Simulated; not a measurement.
# NaFeSe2S8, a composed functional: a self-consistent calculation at fixed positions

Program: an electronic-structure code (development build), plane waves with its own PAW datasets. The cell is a known structure type with other elements put in, at an estimated volume. It was generated, and needn't be a real material.

## Input

Lengths are in Å, energies in eV and positions fractional. Keys for the starting density, mixing and convergence are left out.

```yaml
crystal:
  lattice:
    - [4.883559, 3.218723, 0.0]
    - [4.883559, -3.218723, 0.0]
    - [0.362526, 0.0, -8.507502]
  atoms:
    - { symbol: Na, position: [0.0, 0.0, 0.5] }
    - { symbol: Fe, position: [0.0, 0.0, 0.0] }
    - { symbol: Se, position: [0.3652, 0.3652, 0.77589] }
    - { symbol: Se, position: [0.6348, 0.6348, 0.22411] }
    - { symbol: S, position: [0.2362, 0.2362, 0.9565] }
    - { symbol: S, position: [0.7638, 0.7638, 0.0435] }
    - { symbol: S, position: [0.2862, 0.2862, 0.5754] }
    - { symbol: S, position: [0.7138, 0.7138, 0.4246] }
    - { symbol: S, position: [0.7285, 0.2359, 0.7952] }
    - { symbol: S, position: [0.7641, 0.2715, 0.2048] }
    - { symbol: S, position: [0.2715, 0.7641, 0.2048] }
    - { symbol: S, position: [0.2359, 0.7285, 0.7952] }
kpoints:
  mp_grid: { grid: [4, 4, 2], shift: [0.5, 0.5, 0.5] }
magnetization:
  spin_polarized: false
scf:
  occupations: { method: cold, width: 0.0423 }
  lower_state_search: "off"
hamiltonian:
  pseudopotentials: { kind: paw }
  xc: { exchange: r2scan, correlation: pbe }
basis:
  ecutwfc: 500
```

## Result

- Free energy: -24168.9684 eV per cell, -2014.0807 eV per atom (its zero depends on the PAW datasets)
- Energy extrapolated to zero smearing: -24168.9690 eV per cell
- Valence electrons: 105
- k-points at the start of the run: 10
- Spin: not polarised

Electrons near each atom are the smooth valence density's integral over a sphere (radii in Å: Na 1.40, Fe 1.40, Se 1.40, S 1.32). The spheres may overlap, only waves up to 11 Å⁻¹ are summed, and the values aren't ionic charges.

| Atom | Electrons |
|---|---|
| Na 1 | 8.18 |
| Fe 2 | 15.68 |
| Se 3 | 16.81 |
| Se 4 | 16.81 |
| S 5 | 5.70 |
| S 6 | 5.70 |
| S 7 | 5.73 |
| S 8 | 5.73 |
| S 9 | 5.68 |
| S 10 | 5.68 |
| S 11 | 5.68 |
| S 12 | 5.68 |

Long-wave Fourier components of the smooth valence density, as its integral over the cell times exp(-iG·r), in electrons:

| h k l | d, Å | Re | Im |
|---|---|---|---|
| 0 0 1 | 8.508 | 18.4 | 0.00 |
| 0 1 0 | 5.373 | 2.00 | 0.00 |
| 1 0 0 | 5.373 | 2.00 | 0.00 |
| 1 1 0 | 4.879 | 18.7 | 0.00 |
| 0 1 1 | 4.592 | 30.7 | 0.00 |
| 1 0 1 | 4.592 | 30.7 | 0.00 |
| 0 1 -1 | 4.496 | -19.7 | 0.00 |
| 1 0 -1 | 4.496 | -19.7 | 0.00 |
| 1 1 1 | 4.312 | -21.1 | 0.00 |
| 0 0 2 | 4.254 | -5.35 | 0.00 |
| 1 1 -1 | 4.157 | 37.4 | 0.00 |
| 0 1 2 | 3.374 | 36.6 | 0.00 |
| 1 0 2 | 3.374 | 36.6 | 0.00 |
| 0 1 -2 | 3.298 | 29.3 | 0.00 |

This state isn't known to be the ground state.
